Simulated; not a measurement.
# Cu2S2Fe2O2, r2SCAN: a self-consistent calculation at fixed positions

Program: an electronic-structure code (development build), plane waves with its own PAW datasets. The cell is strained, with displaced atoms. It was generated, and needn't be a real material.

## Input

Lengths are in Å, energies in eV and positions fractional. Keys for the starting density, mixing and convergence are left out.

```yaml
crystal:
  lattice:
    - [3.837736, -0.057086, -0.035943]
    - [-0.057086, 3.845493, 0.017937]
    - [-0.081303, 0.040574, 8.666424]
  atoms:
    - { symbol: Cu, position: [0.770725, 0.251868, 0.526867] }
    - { symbol: Cu, position: [0.233704, 0.681645, 0.508025] }
    - { symbol: S, position: [0.240745, 0.220187, 0.349897] }
    - { symbol: S, position: [0.719551, 0.766608, 0.686747] }
    - { symbol: Fe, position: [0.232137, 0.800017, 0.008242] }
    - { symbol: Fe, position: [0.803011, 0.268697, 0.009939] }
    - { symbol: O, position: [0.27086, 0.241188, 0.914794] }
    - { symbol: O, position: [0.723928, 0.733423, 0.070496] }
kpoints:
  mp_grid: { grid: [5, 5, 2], shift: [0.5, 0.0, 0.5] }
magnetization:
  spin_polarized: false
scf:
  occupations: { method: fermi_dirac, width: 0.042 }
  lower_state_search: "off"
hamiltonian:
  pseudopotentials: { kind: paw }
  xc: r2scan
basis:
  ecutwfc: 500
```

## Result

- Free energy: -25177.4112 eV per cell, -3147.1764 eV per atom (its zero depends on the PAW datasets)
- Energy extrapolated to zero smearing: -25177.3720 eV per cell
- Valence electrons: 94
- k-points at the start of the run: 25
- Spin: not polarised

Electrons near each atom are the smooth valence density's integral over a sphere (radii in Å: Cu 1.40, S 1.32, Fe 1.40, O 0.95). The spheres may overlap, only waves up to 11 Å⁻¹ are summed, and the values aren't ionic charges.

| Atom | Electrons |
|---|---|
| Cu 1 | 18.58 |
| Cu 2 | 18.59 |
| S 3 | 5.27 |
| S 4 | 5.24 |
| Fe 5 | 15.86 |
| Fe 6 | 15.75 |
| O 7 | 5.58 |
| O 8 | 5.65 |

Long-wave Fourier components of the smooth valence density, as its integral over the cell times exp(-iG·r), in electrons:

| h k l | d, Å | Re | Im |
|---|---|---|---|
| 0 0 1 | 8.665 | -1.05 | 3.35 |
| 0 0 2 | 4.332 | 59.9 | -8.61 |
| 0 1 0 | 3.844 | -3.58 | -1.94 |
| 1 0 0 | 3.836 | 7.40 | -0.72 |
| 1 0 -1 | 3.532 | 3.53 | 1.14 |
| 0 1 1 | 3.526 | 9.01 | 1.23 |
| 0 1 -1 | 3.502 | 7.56 | 1.83 |
| 1 0 1 | 3.484 | -1.99 | -0.10 |
| 1 0 -2 | 2.899 | -6.84 | -0.78 |
| 0 0 3 | 2.888 | 0.62 | 3.82 |
| 0 1 2 | 2.888 | 2.92 | -0.06 |
| 0 1 -2 | 2.863 | -11.7 | -2.51 |
| 1 0 2 | 2.846 | 21.9 | -2.43 |
| 1 -1 0 | 2.756 | -34.9 | 3.82 |

This state isn't known to be the ground state.
